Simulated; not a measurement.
# Am2Sb2, PBE: a self-consistent calculation at fixed positions

Program: an electronic-structure code (development build), plane waves with its own PAW datasets. The cell is a known structure type with other elements put in, at an estimated volume. It was generated, and needn't be a real material.

## Input

Lengths are in Å, energies in eV and positions fractional. Keys for the starting density, mixing and convergence are left out.

```yaml
crystal:
  lattice:
    - [6.27178872, 3.13589436, 3.13589436]
    - [3.13589436, 6.27178872, 3.13589436]
    - [3.13589436, 3.13589436, 6.27178872]
  atoms:
    - { symbol: Am, position: [0.0, 0.0, 0.0], spin: 6.0 }
    - { symbol: Am, position: [0.5, 0.5, 0.5], spin: -6.0 }
    - { symbol: Sb, position: [0.25, 0.25, 0.25] }
    - { symbol: Sb, position: [0.75, 0.75, 0.75] }
kpoints:
  mp_grid: { grid: [5, 5, 5], shift: [0.0, 0.0, 0.0] }
magnetization:
  spin_polarized: true
scf:
  occupations: { method: fermi_dirac }
hamiltonian:
  pseudopotentials: { kind: paw }
  xc: pbe
basis:
  ecutwfc: 420
```

## Result

- Free energy: -44202.4097 eV per cell, -11050.6024 eV per atom (its zero depends on the PAW datasets)
- Energy extrapolated to zero smearing: -44202.3153 eV per cell
- Valence electrons: 64
- k-points at the start of the run: 19
- Spin: collinear
- Total spin moment of the cell: about 0.0 μB

Electrons near each atom are the smooth valence density's integral over a sphere (radii in Å: Am 1.40, Sb 1.40). The spheres may overlap, only waves up to 11 Å⁻¹ are summed, and the values aren't ionic charges. The spin moments are the program's own, from other spheres that don't overlap.

| Atom | Electrons | Spin moment, μB |
|---|---|---|
| Am 1 | 14.38 | 6.25 |
| Am 2 | 14.38 | -6.25 |
| Sb 3 | 13.28 | 0.00 |
| Sb 4 | 13.28 | 0.00 |

Long-wave Fourier components of the smooth valence density, as the integral over the cell of the density times exp(-iG·r), in electrons:

| h k l | d, Å | Re | Im |
|---|---|---|---|
| 0 1 1 | 3.621 | 0.16 | 0.00 |
| 1 0 1 | 3.621 | 0.16 | 0.00 |
| 1 1 0 | 3.621 | 0.16 | 0.00 |
| 2 2 2 | 3.621 | 0.17 | 0.00 |
| 1 2 1 | 3.136 | 36.5 | 0.00 |
| 1 1 2 | 3.136 | 36.5 | 0.00 |
| 2 1 1 | 3.136 | 36.5 | 0.00 |
| 0 1 -1 | 2.217 | 24.6 | 0.00 |
| 1 -1 0 | 2.217 | 24.6 | 0.00 |
| 1 0 -1 | 2.217 | 24.6 | 0.00 |
| 2 3 3 | 2.217 | 24.5 | 0.00 |
| 3 2 3 | 2.217 | 24.5 | 0.00 |
| 3 3 2 | 2.217 | 24.5 | 0.00 |
| 1 3 2 | 1.891 | -2.43 | 0.00 |

This state isn't known to be the ground state. An open f shell has many self-consistent states, and a run often ends in a higher one.
